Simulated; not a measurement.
# Pb2CoTeO6, r2SCAN: a self-consistent calculation at fixed positions

Program: an electronic-structure code (development build), plane waves with its own PAW datasets. The cell is a slab in vacuum. It was generated, and needn't be a real material.

## Input

Lengths are in Å, energies in eV and positions fractional. Keys for the starting density, mixing and convergence are left out.

```yaml
crystal:
  lattice:
    - [5.757603, 0.0, 0.0]
    - [0.004471, 8.150768, 0.0]
    - [0.0, 0.0, 11.983759]
  atoms:
    - { symbol: Pb, position: [0.383385, 0.136306, 0.058751] }
    - { symbol: Pb, position: [0.369947, 0.631694, 0.064653] }
    - { symbol: Co, position: [0.873963, 0.871462, 0.054099] }
    - { symbol: Te, position: [0.881548, 0.382736, 0.052382] }
    - { symbol: O, position: [0.151223, 0.887442, 0.183521] }
    - { symbol: O, position: [0.872826, 0.132211, 0.064437] }
    - { symbol: O, position: [0.12908, 0.385997, 0.175957] }
    - { symbol: O, position: [0.868533, 0.621651, 0.060056] }
    - { symbol: O, position: [0.619473, 0.894055, 0.181003] }
    - { symbol: O, position: [0.634197, 0.380428, 0.179089] }
kpoints:
  mp_grid: { grid: [3, 3, 1], shift: [0.5, 0.0, 0.0] }
magnetization:
  spin_polarized: true
scf:
  occupations: { method: fermi_dirac }
hamiltonian:
  pseudopotentials: { kind: paw }
  xc: r2scan
basis:
  ecutwfc: 500
```

## Result

- Free energy: -39364.8128 eV per cell, -3936.4813 eV per atom (its zero depends on the PAW datasets)
- Energy extrapolated to zero smearing: -39364.7763 eV per cell
- Valence electrons: 97
- k-points at the start of the run: 5
- Spin: collinear
- Total spin moment of the cell: about 5.0 μB

Electrons near each atom are the smooth valence density's integral over a sphere (radii in Å: Pb 1.40, Co 1.39, Te 1.40, O 0.95). The spheres may overlap, only waves up to 11 Å⁻¹ are summed, and the values aren't ionic charges. The spin moments are the program's own, from other spheres that don't overlap.

| Atom | Electrons | Spin moment, μB |
|---|---|---|
| Pb 1 | 11.67 | -0.04 |
| Pb 2 | 11.67 | -0.04 |
| Co 3 | 16.00 | 2.61 |
| Te 4 | 14.34 | 0.01 |
| O 5 | 5.27 | 1.02 |
| O 6 | 5.60 | 0.20 |
| O 7 | 5.47 | -0.01 |
| O 8 | 5.68 | 0.16 |
| O 9 | 5.30 | 0.98 |
| O 10 | 5.45 | 0.01 |

Long-wave Fourier components of the smooth valence density, as its integral over the cell times exp(-iG·r), in electrons:

| h k l | d, Å | Re | Im |
|---|---|---|---|
| 0 0 1 | 11.984 | 75.3 | -46.8 |
| 0 1 0 | 8.151 | 0.10 | 0.80 |
| 0 1 1 | 6.740 | 0.36 | 0.53 |
| 0 1 -1 | 6.740 | -0.52 | 1.16 |
| 0 0 2 | 5.992 | 32.4 | -59.3 |
| 1 0 0 | 5.758 | 11.6 | 11.8 |
| 1 0 1 | 5.190 | 14.5 | 8.51 |
| 1 0 -1 | 5.190 | 8.19 | 14.5 |
| 0 1 2 | 4.828 | 0.90 | 0.86 |
| 0 1 -2 | 4.828 | -1.03 | 1.17 |
| 1 1 0 | 4.704 | -1.58 | 2.15 |
| 1 -1 0 | 4.701 | -0.15 | -0.38 |
| 1 1 1 | 4.379 | -1.25 | 2.59 |
| 1 1 -1 | 4.379 | -2.20 | 2.53 |

This state isn't known to be the ground state.
